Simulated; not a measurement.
# Rb2MoNaF5, r2SCAN: a self-consistent calculation at fixed positions

Program: an electronic-structure code (development build), plane waves with its own PAW datasets. The cell is a crystal's, with a point defect. It was generated, and needn't be a real material.

## Input

Lengths are in Å, energies in eV and positions fractional. Keys for the starting density, mixing and convergence are left out.

```yaml
crystal:
  lattice:
    - [-0.013885, 4.38657, 4.265173]
    - [4.41064, -0.027481, 4.278769]
    - [4.294518, 4.284044, 0.088641]
  atoms:
    - { symbol: Rb, position: [0.259493, 0.244581, 0.244537] }
    - { symbol: Rb, position: [0.753373, 0.755756, 0.743537] }
    - { symbol: Mo, position: [0.004205, 0.004779, 0.998196] }
    - { symbol: Na, position: [0.492194, 0.500172, 0.497315] }
    - { symbol: F, position: [0.770999, 0.226054, 0.231728] }
    - { symbol: F, position: [0.240731, 0.771722, 0.231991] }
    - { symbol: F, position: [0.230324, 0.768565, 0.75872] }
    - { symbol: F, position: [0.766913, 0.228664, 0.756856] }
    - { symbol: F, position: [0.229706, 0.237981, 0.763139] }
kpoints:
  mp_grid: { grid: [4, 4, 4], shift: [0.5, 0.0, 0.0] }
magnetization:
  spin_polarized: false
scf:
  occupations: { method: fermi_dirac }
  lower_state_search: "off"
hamiltonian:
  pseudopotentials: { kind: paw }
  xc: r2scan
total_charge: -1
basis:
  ecutwfc: 500
```

## Result

- Free energy: -17059.2553 eV per cell, -1895.4728 eV per atom (its zero depends on the PAW datasets)
- Energy extrapolated to zero smearing: -17059.0430 eV per cell
- Valence electrons: 77
- k-points at the start of the run: 32
- Spin: not polarised

Electrons near each atom are the smooth valence density's integral over a sphere (radii in Å: Rb 1.40, Mo 1.40, Na 1.40, F 0.96). The spheres may overlap, only waves up to 11 Å⁻¹ are summed, and the values aren't ionic charges.

| Atom | Electrons |
|---|---|
| Rb 1 | 7.50 |
| Rb 2 | 7.50 |
| Mo 3 | 13.06 |
| Na 4 | 8.43 |
| F 5 | 6.78 |
| F 6 | 6.77 |
| F 7 | 6.76 |
| F 8 | 6.76 |
| F 9 | 6.81 |

Long-wave Fourier components of the smooth valence density, as its integral over the cell times exp(-iG·r), in electrons:

| h k l | d, Å | Re | Im |
|---|---|---|---|
| 0 1 0 | 5.036 | 7.67 | -6.51 |
| 1 0 0 | 5.015 | 6.55 | -6.90 |
| 1 1 1 | 4.997 | 5.33 | -7.11 |
| 0 0 1 | 4.860 | 5.69 | 6.27 |
| 0 1 1 | 4.357 | 12.8 | -0.70 |
| 1 0 1 | 4.347 | 12.5 | 0.84 |
| 1 1 0 | 4.226 | 24.6 | -1.03 |
| 1 -1 0 | 3.125 | 7.34 | 0.80 |
| 1 2 1 | 3.071 | 17.8 | -1.78 |
| 2 1 1 | 3.058 | 17.6 | -0.88 |
| 1 1 2 | 3.032 | 6.60 | -0.54 |
| 0 1 -1 | 3.003 | 17.4 | -1.32 |
| 1 0 -1 | 2.998 | 17.4 | -2.08 |
| 0 2 1 | 2.655 | -1.15 | -5.70 |

This state isn't known to be the ground state.
